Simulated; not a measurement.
# In6Tm2, PBE: a self-consistent calculation at fixed positions

Program: an electronic-structure code (development build), plane waves with its own PAW datasets. The cell matches entry 1539395 of the Crystallography Open Database, at 1.048 times its volume per atom.

## Input

Lengths are in Å, energies in eV and positions fractional. Keys for the starting density, mixing and convergence are left out.

```yaml
crystal:
  lattice:
    - [4.62120769, 0.0, 0.0]
    - [0.0, 4.62120769, 0.0]
    - [0.0, 0.0, 9.24241538]
  atoms:
    - { symbol: In, position: [0.0, 0.5, 0.25] }
    - { symbol: In, position: [0.0, 0.5, 0.75] }
    - { symbol: In, position: [0.5, 0.0, 0.25] }
    - { symbol: In, position: [0.5, 0.0, 0.75] }
    - { symbol: In, position: [0.5, 0.5, 0.0] }
    - { symbol: In, position: [0.5, 0.5, 0.5] }
    - { symbol: Tm, position: [0.0, 0.0, 0.0], spin: 2.0 }
    - { symbol: Tm, position: [0.0, 0.0, 0.5], spin: -2.0 }
kpoints:
  mp_grid: { grid: [4, 4, 2], shift: [0.0, 0.0, 0.0] }
magnetization:
  spin_polarized: true
scf:
  occupations: { method: fermi_dirac }
hamiltonian:
  pseudopotentials: { kind: paw }
  xc: pbe
basis:
  ecutwfc: 420
```

## Result

- Free energy: -59413.5729 eV per cell, -7426.6966 eV per atom (its zero depends on the PAW datasets)
- Energy extrapolated to zero smearing: -59413.3423 eV per cell
- Valence electrons: 124
- k-points at the start of the run: 20 (the crystal's symmetry wasn't imposed)
- Spin: collinear
- Total spin moment of the cell: about 0.0 μB

Electrons near each atom are the smooth valence density's integral over a sphere (radii in Å: In 1.40, Tm 1.40). The spheres may overlap, only waves up to 11 Å⁻¹ are summed, and the values aren't ionic charges. The spin moments are the program's own, from other spheres that don't overlap.

| Atom | Electrons | Spin moment, μB |
|---|---|---|
| In 1 | 11.46 | 0.00 |
| In 2 | 11.46 | 0.00 |
| In 3 | 11.46 | 0.00 |
| In 4 | 11.46 | 0.00 |
| In 5 | 11.46 | 0.00 |
| In 6 | 11.46 | 0.00 |
| Tm 7 | 20.84 | 1.36 |
| Tm 8 | 20.84 | -1.36 |

Long-wave Fourier components of the smooth valence density, as its integral over the cell times exp(-iG·r), in electrons:

| h k l | d, Å | Re | Im |
|---|---|---|---|
| 0 0 2 | 4.621 | 18.0 | 0.00 |
| 0 1 0 | 4.621 | 18.0 | 0.00 |
| 1 0 0 | 4.621 | 18.0 | 0.00 |
| 0 1 2 | 3.268 | 16.6 | 0.00 |
| 0 1 -2 | 3.268 | 16.6 | 0.00 |
| 1 0 2 | 3.268 | 16.6 | 0.00 |
| 1 0 -2 | 3.268 | 16.6 | 0.00 |
| 1 1 0 | 3.268 | 16.6 | 0.00 |
| 1 -1 0 | 3.268 | 16.6 | 0.00 |
| 1 1 2 | 2.668 | 69.6 | 0.00 |
| 1 1 -2 | 2.668 | 69.6 | 0.00 |
| 1 -1 2 | 2.668 | 69.6 | 0.00 |
| 1 -1 -2 | 2.668 | 69.6 | 0.00 |
| 0 0 4 | 2.311 | 60.7 | 0.00 |

This state isn't known to be the ground state. An open f shell has many self-consistent states, and a run often ends in a higher one.
